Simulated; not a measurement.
# Au2Mg2, a composed functional: a self-consistent calculation at fixed positions

Program: an electronic-structure code (development build), plane waves with its own PAW datasets. The cell is strained, with displaced atoms. It was generated, and needn't be a real material.

## Input

Lengths are in Å, energies in eV and positions fractional. Keys for the starting density, mixing and convergence are left out.

```yaml
crystal:
  lattice:
    - [6.556416, 0.118833, -0.028982]
    - [0.059417, 3.234172, -0.04204]
    - [-0.014491, -0.04204, 3.265879]
  atoms:
    - { symbol: Au, position: [0.993515, 0.052367, 0.045944] }
    - { symbol: Au, position: [0.495708, 0.990199, 0.000179] }
    - { symbol: Mg, position: [0.231523, 0.538627, 0.491502] }
    - { symbol: Mg, position: [0.760255, 0.478636, 0.473924] }
kpoints:
  mp_grid: { grid: [3, 6, 6], shift: [0.5, 0.5, 0.0] }
magnetization:
  spin_polarized: false
scf:
  occupations: { method: cold, width: 0.2381 }
  lower_state_search: "off"
hamiltonian:
  pseudopotentials: { kind: paw }
  xc: { exchange: { slater: 0.68, b88: 0.32 }, correlation: vwn5 }
basis:
  ecutwfc: 420
```

## Result

- Free energy: -29828.6733 eV per cell, -7457.1683 eV per atom (its zero depends on the PAW datasets)
- Energy extrapolated to zero smearing: -29828.6740 eV per cell
- Valence electrons: 58
- k-points at the start of the run: 54
- Spin: not polarised

Electrons near each atom are the smooth valence density's integral over a sphere (radii in Å: Au 1.40, Mg 1.40). The spheres may overlap, only waves up to 11 Å⁻¹ are summed, and the values aren't ionic charges.

| Atom | Electrons |
|---|---|
| Au 1 | 18.01 |
| Au 2 | 17.88 |
| Mg 3 | 9.13 |
| Mg 4 | 9.20 |

Long-wave Fourier components of the smooth valence density, as its integral over the cell times exp(-iG·r), in electrons:

| h k l | d, Å | Re | Im |
|---|---|---|---|
| 1 0 0 | 6.553 | 1.62 | 0.28 |
| 2 0 0 | 3.276 | 10.7 | 0.97 |
| 0 0 1 | 3.265 | 10.0 | -5.25 |
| 0 1 0 | 3.232 | 9.88 | -2.51 |
| 1 1 0 | 2.941 | 0.96 | -4.37 |
| 1 0 -1 | 2.932 | -2.68 | 3.60 |
| 1 0 1 | 2.913 | -0.85 | -3.19 |
| 1 -1 0 | 2.858 | -4.59 | 4.17 |
| 2 1 0 | 2.344 | 30.0 | -1.19 |
| 0 1 -1 | 2.327 | 29.9 | -1.81 |
| 2 0 -1 | 2.322 | 29.1 | 2.98 |
| 2 0 1 | 2.303 | 29.4 | 0.64 |
| 0 1 1 | 2.268 | 27.4 | -3.76 |
| 2 -1 0 | 2.260 | 27.6 | 4.54 |

This state isn't known to be the ground state.
